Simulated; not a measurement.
# MoPt2, a composed functional: a self-consistent calculation at fixed positions

Program: an electronic-structure code (development build), plane waves with its own PAW datasets. The cell is strained, with displaced atoms. It was generated, and needn't be a real material.

## Input

Lengths are in Å, energies in eV and positions fractional. Keys for the starting density, mixing and convergence are left out.

```yaml
crystal:
  lattice:
    - [-0.040186, -0.076711, 3.862356]
    - [2.929476, 0.025895, -0.028207]
    - [1.523645, 4.142539, -2.02599]
  atoms:
    - { symbol: Mo, position: [0.974462, 0.045482, 0.006774], spin: 2.0 }
    - { symbol: Pt, position: [0.350748, 0.63402, 0.740155] }
    - { symbol: Pt, position: [0.699898, 0.276959, 0.31497] }
kpoints:
  mp_grid: { grid: [3, 4, 3], shift: [0, 0, 0] }
magnetization:
  spin_polarized: true
scf:
  occupations: { method: fermi_dirac }
hamiltonian:
  pseudopotentials: { kind: paw }
  xc: { exchange: pbesol, correlation: pbesol, exx: { coeff: 0.263 } }
basis:
  ecutwfc: 420
```

## Result

The hybrid ran on the mesh above. Its free energy and density were then corrected to a 5×7×5 mesh, by adding the change that a PBEsol run showed between the two meshes.

- Free energy: -29763.7321 eV per cell, -9921.2440 eV per atom (its zero depends on the PAW datasets)
- Valence electrons: 50
- k-points at the start of the run: 19
- Spin: collinear
- Total spin moment of the cell: about 0.2 μB

Electrons near each atom are the smooth valence density's integral over a sphere (radii in Å: Mo 1.40, Pt 1.40). The spheres may overlap, only waves up to 11 Å⁻¹ are summed, and the values aren't ionic charges. The spin moments are the program's own, from other spheres that don't overlap.

| Atom | Electrons | Spin moment, μB |
|---|---|---|
| Mo 1 | 12.81 | 0.11 |
| Pt 2 | 17.41 | 0.01 |
| Pt 3 | 17.40 | 0.03 |

Long-wave Fourier components of the smooth valence density, as its integral over the cell times exp(-iG·r), in electrons:

| h k l | d, Å | Re | Im |
|---|---|---|---|
| 0 0 1 | 4.088 | 3.68 | 0.67 |
| 1 0 -1 | 3.545 | -10.1 | 1.55 |
| 1 0 0 | 3.438 | -2.39 | 3.18 |
| 0 1 1 | 2.773 | -8.89 | -3.93 |
| 0 1 0 | 2.742 | -1.71 | -4.35 |
| 1 -1 -1 | 2.355 | 19.3 | -1.33 |
| 1 1 0 | 2.311 | 21.2 | 1.25 |
| 1 0 -2 | 2.269 | 17.5 | 3.62 |
| 1 0 1 | 2.186 | 18.5 | -4.10 |
| 1 -1 -2 | 2.075 | 6.36 | 2.10 |
| 0 0 2 | 2.044 | -6.68 | 3.66 |
| 1 1 -1 | 2.020 | 1.20 | -1.30 |
| 0 1 2 | 2.013 | 14.1 | -2.24 |
| 1 -1 0 | 2.008 | -3.07 | 5.16 |

This state isn't known to be the ground state.
